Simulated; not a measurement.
# BGd7, a composed functional: a self-consistent calculation at fixed positions

Program: an electronic-structure code (development build), plane waves with its own PAW datasets. The system is an isolated atom, molecule or cluster in a periodic box.

## Input

Lengths are in Å, energies in eV and positions fractional. Keys for the starting density, mixing and convergence are left out.

```yaml
crystal:
  lattice:
    - [15.108903, 0.0, 0.0]
    - [0.0, 13.452787, 0.0]
    - [0.0, 0.0, 16.587912]
  atoms:
    - { symbol: B, position: [0.425786454, 0.390395905, 0.496860322] }
    - { symbol: Gd, position: [0.370009361, 0.575742576, 0.536953068] }
    - { symbol: Gd, position: [0.567129204, 0.498517893, 0.460062842] }
    - { symbol: Gd, position: [0.504582269, 0.418032049, 0.646834769] }
    - { symbol: Gd, position: [0.435861967, 0.66034094, 0.35622031] }
    - { symbol: Gd, position: [0.302428374, 0.492018642, 0.724536697] }
    - { symbol: Gd, position: [0.697571626, 0.33965906, 0.564540499] }
    - { symbol: Gd, position: [0.6347167, 0.585372364, 0.275463303] }
kpoints:
  mp_grid: { grid: [1, 1, 1], shift: [0.0, 0.0, 0.0] }
magnetization:
  spin_polarized: false
scf:
  occupations: { method: fermi_dirac }
  lower_state_search: standard
hamiltonian:
  pseudopotentials: { kind: paw }
  xc: { exchange: r2scan, correlation: pbe }
total_charge: 1
basis:
  ecutwfc: 500
```

## Result

- Free energy: -65498.2403 eV per cell, -8187.2800 eV per atom (its zero depends on the PAW datasets)
- Energy extrapolated to zero smearing: -65497.8995 eV per cell
- Valence electrons: 128
- k-points at the start of the run: 1
- Spin: not polarised

Electrons near each atom are the smooth valence density's integral over a sphere (radii in Å: B 1.15, Gd 1.40). The spheres may overlap, only waves up to 11 Å⁻¹ are summed, and the values aren't ionic charges.

| Atom | Electrons |
|---|---|
| B 1 | 2.18 |
| Gd 2 | 15.88 |
| Gd 3 | 15.91 |
| Gd 4 | 15.87 |
| Gd 5 | 15.84 |
| Gd 6 | 15.80 |
| Gd 7 | 15.81 |
| Gd 8 | 15.81 |

Long-wave Fourier components of the smooth valence density, as its integral over the cell times exp(-iG·r), in electrons:

| h k l | d, Å | Re | Im |
|---|---|---|---|
| 0 0 1 | 16.588 | -80.2 | 6.70 |
| 1 0 0 | 15.109 | -86.9 | -0.25 |
| 0 1 0 | 13.453 | -101 | 5.19 |
| 1 0 1 | 11.170 | 78.0 | -0.27 |
| 1 0 -1 | 11.170 | 36.2 | -7.03 |
| 0 1 1 | 10.449 | 92.0 | -7.12 |
| 0 1 -1 | 10.449 | 30.8 | 12.2 |
| 1 1 0 | 10.047 | 85.3 | -4.36 |
| 1 -1 0 | 10.047 | 52.2 | 13.6 |
| 1 1 1 | 8.594 | -110 | 11.7 |
| 1 1 -1 | 8.594 | -17.9 | -5.51 |
| 1 -1 1 | 8.594 | -27.2 | -9.81 |
| 1 -1 -1 | 8.594 | -25.7 | 4.29 |
| 0 0 2 | 8.294 | 4.40 | -10.9 |

This state isn't known to be the ground state.
